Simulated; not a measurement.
# PtH6, PBE: a self-consistent calculation at fixed positions

Program: an electronic-structure code (development build), plane waves with its own PAW datasets. The system is an isolated atom, molecule or cluster in a periodic box.

## Input

Lengths are in Å, energies in eV and positions fractional. Keys for the starting density, mixing and convergence are left out.

```yaml
crystal:
  lattice:
    - [10.294461, 0.0, 0.0]
    - [0.0, 10.586781, 0.0]
    - [0.0, 0.0, 10.440615]
  atoms:
    - { symbol: Pt, position: [0.499768469, 0.500836163, 0.505758953] }
    - { symbol: H, position: [0.567786412, 0.418729106, 0.383877857] }
    - { symbol: H, position: [0.395865232, 0.378577885, 0.530438026] }
    - { symbol: H, position: [0.431298761, 0.590547177, 0.616122143] }
    - { symbol: H, position: [0.601303696, 0.621422115, 0.463440713] }
    - { symbol: H, position: [0.389327921, 0.56500841, 0.39578086] }
    - { symbol: H, position: [0.610672079, 0.4396096, 0.604465148] }
kpoints:
  mp_grid: { grid: [1, 1, 1], shift: [0.0, 0.0, 0.0] }
magnetization:
  spin_polarized: false
scf:
  occupations: { method: fermi_dirac }
  lower_state_search: "off"
hamiltonian:
  pseudopotentials: { kind: paw }
  xc: pbe
basis:
  ecutwfc: 420
```

## Result

- Free energy: -12612.4911 eV per cell, -1801.7844 eV per atom (its zero depends on the PAW datasets)
- Energy extrapolated to zero smearing: -12612.3092 eV per cell
- Valence electrons: 24
- k-points at the start of the run: 1
- Spin: not polarised

Electrons near each atom are the smooth valence density's integral over a sphere (radii in Å: Pt 1.40, H 0.66). The spheres may overlap, only waves up to 11 Å⁻¹ are summed, and the values aren't ionic charges.

| Atom | Electrons |
|---|---|
| Pt 1 | 17.34 |
| H 2 | 0.59 |
| H 3 | 0.59 |
| H 4 | 0.62 |
| H 5 | 0.59 |
| H 6 | 0.56 |
| H 7 | 0.61 |

Long-wave Fourier components of the smooth valence density, as its integral over the cell times exp(-iG·r), in electrons:

| h k l | d, Å | Re | Im |
|---|---|---|---|
| 0 1 0 | 10.587 | -22.0 | 0.17 |
| 0 0 1 | 10.441 | -22.0 | 0.57 |
| 1 0 0 | 10.294 | -21.9 | -0.04 |
| 0 1 1 | 7.434 | 20.3 | -0.68 |
| 0 1 -1 | 7.434 | 20.2 | 0.40 |
| 1 1 0 | 7.380 | 20.3 | -0.14 |
| 1 -1 0 | 7.380 | 20.1 | 0.17 |
| 1 0 1 | 7.330 | 20.2 | -0.50 |
| 1 0 -1 | 7.330 | 20.1 | 0.59 |
| 1 1 1 | 6.027 | -18.5 | 0.64 |
| 1 1 -1 | 6.027 | -18.7 | -0.43 |
| 1 -1 1 | 6.027 | -18.7 | 0.34 |
| 1 -1 -1 | 6.027 | -18.8 | -0.65 |
| 0 2 0 | 5.293 | 17.2 | -0.24 |

This state isn't known to be the ground state.
